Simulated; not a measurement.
# Ge4Ti4Sn4, a composed functional: a self-consistent calculation at fixed positions

Program: an electronic-structure code (development build), plane waves with its own PAW datasets. The cell is a known structure type with other elements put in, at an estimated volume. It was generated, and needn't be a real material.

## Input

Lengths are in Å, energies in eV and positions fractional. Keys for the starting density, mixing and convergence are left out.

```yaml
crystal:
  lattice:
    - [-5.148063, 0.0, 0.0]
    - [2.574031, 0.0, 8.980412]
    - [2.574031, 4.616582, 0.0]
  atoms:
    - { symbol: Ge, position: [0.54823, 0.09646, 0.25] }
    - { symbol: Ge, position: [0.70177, 0.40354, 0.25] }
    - { symbol: Ge, position: [0.45177, 0.90354, 0.75] }
    - { symbol: Ge, position: [0.29823, 0.59646, 0.75] }
    - { symbol: Ti, position: [0.99921, 0.99842, 0.25] }
    - { symbol: Ti, position: [0.25079, 0.50158, 0.25] }
    - { symbol: Ti, position: [0.00079, 0.00158, 0.75] }
    - { symbol: Ti, position: [0.74921, 0.49842, 0.75] }
    - { symbol: Sn, position: [0.2952, 0.25, 0.5904] }
    - { symbol: Sn, position: [0.9548, 0.25, 0.9096] }
    - { symbol: Sn, position: [0.7048, 0.75, 0.4096] }
    - { symbol: Sn, position: [0.0452, 0.75, 0.0904] }
kpoints:
  mp_grid: { grid: [4, 2, 4], shift: [0.0, 0.5, 0.0] }
magnetization:
  spin_polarized: false
scf:
  occupations: { method: fermi_dirac }
  lower_state_search: "off"
hamiltonian:
  pseudopotentials: { kind: paw }
  xc: { exchange: r2scan, correlation: pbesol }
basis:
  ecutwfc: 500
```

## Result

- Free energy: -51455.4713 eV per cell, -4287.9559 eV per atom (its zero depends on the PAW datasets)
- Energy extrapolated to zero smearing: -51455.3172 eV per cell
- Valence electrons: 160
- k-points at the start of the run: 10
- Spin: not polarised

Electrons near each atom are the smooth valence density's integral over a sphere (radii in Å: Ge 1.40, Ti 1.40, Sn 1.40). The spheres may overlap, only waves up to 11 Å⁻¹ are summed, and the values aren't ionic charges.

| Atom | Electrons |
|---|---|
| Ge 1 | 12.99 |
| Ge 2 | 12.99 |
| Ge 3 | 12.99 |
| Ge 4 | 12.99 |
| Ti 5 | 11.19 |
| Ti 6 | 11.19 |
| Ti 7 | 11.19 |
| Ti 8 | 11.19 |
| Sn 9 | 12.49 |
| Sn 10 | 12.49 |
| Sn 11 | 12.49 |
| Sn 12 | 12.49 |

Long-wave Fourier components of the smooth valence density, as its integral over the cell times exp(-iG·r), in electrons:

| h k l | d, Å | Re | Im |
|---|---|---|---|
| 0 2 0 | 4.490 | 11.4 | 0.00 |
| 1 0 0 | 4.362 | 4.04 | 0.00 |
| 1 0 -1 | 4.362 | 4.04 | 0.00 |
| 1 -1 -1 | 4.362 | -4.04 | 0.00 |
| 1 -1 0 | 4.362 | 4.04 | 0.00 |
| 0 1 -1 | 4.106 | 3.34 | 0.00 |
| 0 1 1 | 4.106 | -3.34 | 0.00 |
| 1 1 0 | 3.595 | 7.99 | 0.00 |
| 1 1 -1 | 3.595 | -7.99 | 0.00 |
| 1 -2 0 | 3.595 | 7.97 | 0.00 |
| 1 -2 -1 | 3.595 | 7.97 | 0.00 |
| 1 2 0 | 2.807 | -16.7 | 0.00 |
| 1 2 -1 | 2.807 | -16.7 | 0.00 |
| 1 -3 0 | 2.807 | -16.7 | 0.00 |

This state isn't known to be the ground state.
